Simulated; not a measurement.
# Au3K3Ga2, HSE06: a self-consistent calculation at fixed positions

Program: an electronic-structure code (development build), plane waves with its own PAW datasets. The cell is a crystal's, with a point defect. It was generated, and needn't be a real material.

## Input

Lengths are in Å, energies in eV and positions fractional. Keys for the starting density, mixing and convergence are left out.

```yaml
crystal:
  lattice:
    - [6.043302, 0.00535, -0.012368]
    - [-3.017017, 5.206537, -0.015161]
    - [-3.034421, 1.705203, 7.062828]
  atoms:
    - { symbol: Au, position: [0.543959, 0.527499, 0.515227] }
    - { symbol: Au, position: [0.463082, 0.977712, 0.957788] }
    - { symbol: Au, position: [0.99979, 0.530281, 0.982869] }
    - { symbol: K, position: [0.527414, 0.481188, 0.023263] }
    - { symbol: Ga, position: [0.195999, 0.762427, 0.733058] }
    - { symbol: Ga, position: [0.750754, 0.20405, 0.276659] }
    - { symbol: K, position: [0.085119, 0.933664, 0.259362] }
    - { symbol: K, position: [0.882593, 0.050172, 0.766603] }
kpoints:
  mp_grid: { grid: [2, 2, 2], shift: [0, 0, 0] }
magnetization:
  spin_polarized: false
scf:
  occupations: { method: fermi_dirac }
hamiltonian:
  pseudopotentials: { kind: paw }
  xc: hse06
basis:
  ecutwfc: 420
```

## Result

The hybrid ran on the mesh above. Its free energy and density were then corrected to a 4×4×3 mesh, by adding the change that a PBE run showed between the two meshes.

- Free energy: -51636.4850 eV per cell, -6454.5606 eV per atom (its zero depends on the PAW datasets)
- Valence electrons: 110
- k-points at the start of the run: 8
- Spin: not polarised

Electrons near each atom are the smooth valence density's integral over a sphere (radii in Å: Au 1.40, K 1.40, Ga 1.40). The spheres may overlap, only waves up to 11 Å⁻¹ are summed, and the values aren't ionic charges.

| Atom | Electrons |
|---|---|
| Au 1 | 17.65 |
| Au 2 | 18.04 |
| Au 3 | 17.99 |
| K 4 | 8.06 |
| Ga 5 | 12.40 |
| Ga 6 | 11.77 |
| K 7 | 7.85 |
| K 8 | 7.87 |

Long-wave Fourier components of the smooth valence density, as its integral over the cell times exp(-iG·r), in electrons:

| h k l | d, Å | Re | Im |
|---|---|---|---|
| 0 0 1 | 7.064 | 21.4 | 7.03 |
| 1 -1 -1 | 5.071 | -33.8 | 1.66 |
| 1 0 0 | 5.070 | -6.99 | 3.71 |
| 0 1 0 | 5.068 | -5.55 | 8.29 |
| 1 0 -1 | 4.705 | -4.74 | -6.52 |
| 1 -1 0 | 4.686 | -22.0 | -8.78 |
| 0 1 1 | 4.660 | -9.53 | 1.68 |
| 0 1 -1 | 3.729 | 23.5 | 1.71 |
| 1 -1 -2 | 3.719 | 7.47 | 8.59 |
| 1 0 1 | 3.708 | 20.9 | -5.74 |
| 0 0 2 | 3.532 | 13.0 | 8.44 |
| 1 0 -2 | 3.305 | -24.0 | -0.26 |
| 1 -1 1 | 3.292 | -31.7 | -7.35 |
| 0 1 2 | 3.275 | -28.0 | 14.2 |

This state isn't known to be the ground state.
